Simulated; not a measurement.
# Te4Pt2Cl2, r2SCAN: a self-consistent calculation at fixed positions

Program: an electronic-structure code (development build), plane waves with its own PAW datasets. The cell is a known structure type with other elements put in, then strained and with its atoms displaced. It was generated, and needn't be a real material.

## Input

Lengths are in Å, energies in eV and positions fractional. Keys for the starting density, mixing and convergence are left out.

```yaml
crystal:
  lattice:
    - [4.018006, 0.134632, -0.003924]
    - [1.810287, -5.826858, 0.10872]
    - [0.008563, 0.16365, -8.614664]
  atoms:
    - { symbol: Te, position: [0.609452, 0.784297, 0.938933] }
    - { symbol: Te, position: [0.411174, 0.218477, 0.450039] }
    - { symbol: Te, position: [0.375092, 0.219356, 0.05162] }
    - { symbol: Te, position: [0.593628, 0.782332, 0.544498] }
    - { symbol: Pt, position: [0.102786, 0.814315, 0.74059] }
    - { symbol: Pt, position: [0.902157, 0.190873, 0.247348] }
    - { symbol: Cl, position: [0.853656, 0.321936, 0.741249] }
    - { symbol: Cl, position: [0.161064, 0.665693, 0.247746] }
kpoints:
  mp_grid: { grid: [5, 3, 2], shift: [0.5, 0.0, 0.5] }
magnetization:
  spin_polarized: false
scf:
  occupations: { method: fermi_dirac }
  lower_state_search: "off"
hamiltonian:
  pseudopotentials: { kind: paw }
  xc: r2scan
basis:
  ecutwfc: 500
```

## Result

- Free energy: -55222.0955 eV per cell, -6902.7619 eV per atom (its zero depends on the PAW datasets)
- Energy extrapolated to zero smearing: -55221.9927 eV per cell
- Valence electrons: 114
- k-points at the start of the run: 15
- Spin: not polarised

Electrons near each atom are the smooth valence density's integral over a sphere (radii in Å: Te 1.40, Pt 1.40, Cl 1.28). The spheres may overlap, only waves up to 11 Å⁻¹ are summed, and the values aren't ionic charges.

| Atom | Electrons |
|---|---|
| Te 1 | 14.09 |
| Te 2 | 14.07 |
| Te 3 | 14.10 |
| Te 4 | 14.10 |
| Pt 5 | 17.04 |
| Pt 6 | 17.02 |
| Cl 7 | 6.14 |
| Cl 8 | 6.14 |

Long-wave Fourier components of the smooth valence density, as its integral over the cell times exp(-iG·r), in electrons:

| h k l | d, Å | Re | Im |
|---|---|---|---|
| 0 0 1 | 8.610 | -1.51 | 0.29 |
| 0 1 0 | 5.881 | 17.1 | -0.48 |
| 0 1 -1 | 4.944 | 33.3 | -2.10 |
| 0 1 1 | 4.773 | -33.2 | -0.13 |
| 0 0 2 | 4.305 | -0.14 | -1.06 |
| 1 0 0 | 3.877 | -8.91 | -1.10 |
| 1 1 0 | 3.721 | -6.97 | -1.11 |
| 1 0 1 | 3.552 | 1.21 | -1.11 |
| 0 1 -2 | 3.538 | 2.64 | -0.07 |
| 1 0 -1 | 3.519 | 2.25 | -0.57 |
| 1 1 -1 | 3.430 | -5.47 | -1.02 |
| 0 1 2 | 3.413 | 0.19 | -0.11 |
| 1 1 1 | 3.401 | 0.74 | -0.66 |
| 0 2 0 | 2.941 | -52.7 | 0.67 |

This state isn't known to be the ground state.
